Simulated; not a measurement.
# F3GaBr3, r2SCAN: a self-consistent calculation at fixed positions

Program: an electronic-structure code (development build), plane waves with its own PAW datasets. The cell is a known structure type with other elements put in, at an estimated volume. It was generated, and needn't be a real material.

## Input

Lengths are in Å, energies in eV and positions fractional. Keys for the starting density, mixing and convergence are left out.

```yaml
crystal:
  lattice:
    - [5.353674, 0.0, 0.0]
    - [0.0, 5.353674, 0.0]
    - [0.0, 0.0, 5.353674]
  atoms:
    - { symbol: F, position: [0.5, 0.5, 0.0] }
    - { symbol: F, position: [0.0, 0.5, 0.5] }
    - { symbol: F, position: [0.5, 0.0, 0.5] }
    - { symbol: Ga, position: [0.5, 0.5, 0.5] }
    - { symbol: Br, position: [0.5, 0.0, 0.0] }
    - { symbol: Br, position: [0.0, 0.5, 0.0] }
    - { symbol: Br, position: [0.0, 0.0, 0.5] }
kpoints:
  mp_grid: { grid: [4, 4, 4], shift: [0.0, 0.0, 0.0] }
magnetization:
  spin_polarized: false
scf:
  occupations: { method: fermi_dirac, width: 0.0358 }
  lower_state_search: "off"
hamiltonian:
  pseudopotentials: { kind: paw }
  xc: r2scan
basis:
  ecutwfc: 500
```

## Result

- Free energy: -14589.9568 eV per cell, -2084.2795 eV per atom (its zero depends on the PAW datasets)
- Energy extrapolated to zero smearing: -14589.9278 eV per cell
- Valence electrons: 55
- k-points at the start of the run: 10
- Spin: not polarised

Electrons near each atom are the smooth valence density's integral over a sphere (radii in Å: F 0.96, Ga 1.40, Br 1.40). The spheres may overlap, only waves up to 11 Å⁻¹ are summed, and the values aren't ionic charges.

| Atom | Electrons |
|---|---|
| F 1 | 6.53 |
| F 2 | 6.53 |
| F 3 | 6.53 |
| Ga 4 | 11.29 |
| Br 5 | 5.69 |
| Br 6 | 5.69 |
| Br 7 | 5.69 |

Long-wave Fourier components of the smooth valence density, as its integral over the cell times exp(-iG·r), in electrons:

| h k l | d, Å | Re | Im |
|---|---|---|---|
| 0 0 1 | 5.354 | -12.3 | 0.00 |
| 0 1 0 | 5.354 | -12.3 | 0.00 |
| 1 0 0 | 5.354 | -12.3 | 0.00 |
| 0 1 1 | 3.786 | 0.16 | 0.00 |
| 0 1 -1 | 3.786 | 0.16 | 0.00 |
| 1 0 1 | 3.786 | 0.16 | 0.00 |
| 1 0 -1 | 3.786 | 0.16 | 0.00 |
| 1 1 0 | 3.786 | 0.16 | 0.00 |
| 1 -1 0 | 3.786 | 0.16 | 0.00 |
| 1 1 1 | 3.091 | -1.22 | 0.00 |
| 1 1 -1 | 3.091 | -1.22 | 0.00 |
| 1 -1 1 | 3.091 | -1.22 | 0.00 |
| 1 -1 -1 | 3.091 | -1.22 | 0.00 |
| 0 0 2 | 2.677 | 30.2 | 0.00 |

This state isn't known to be the ground state.
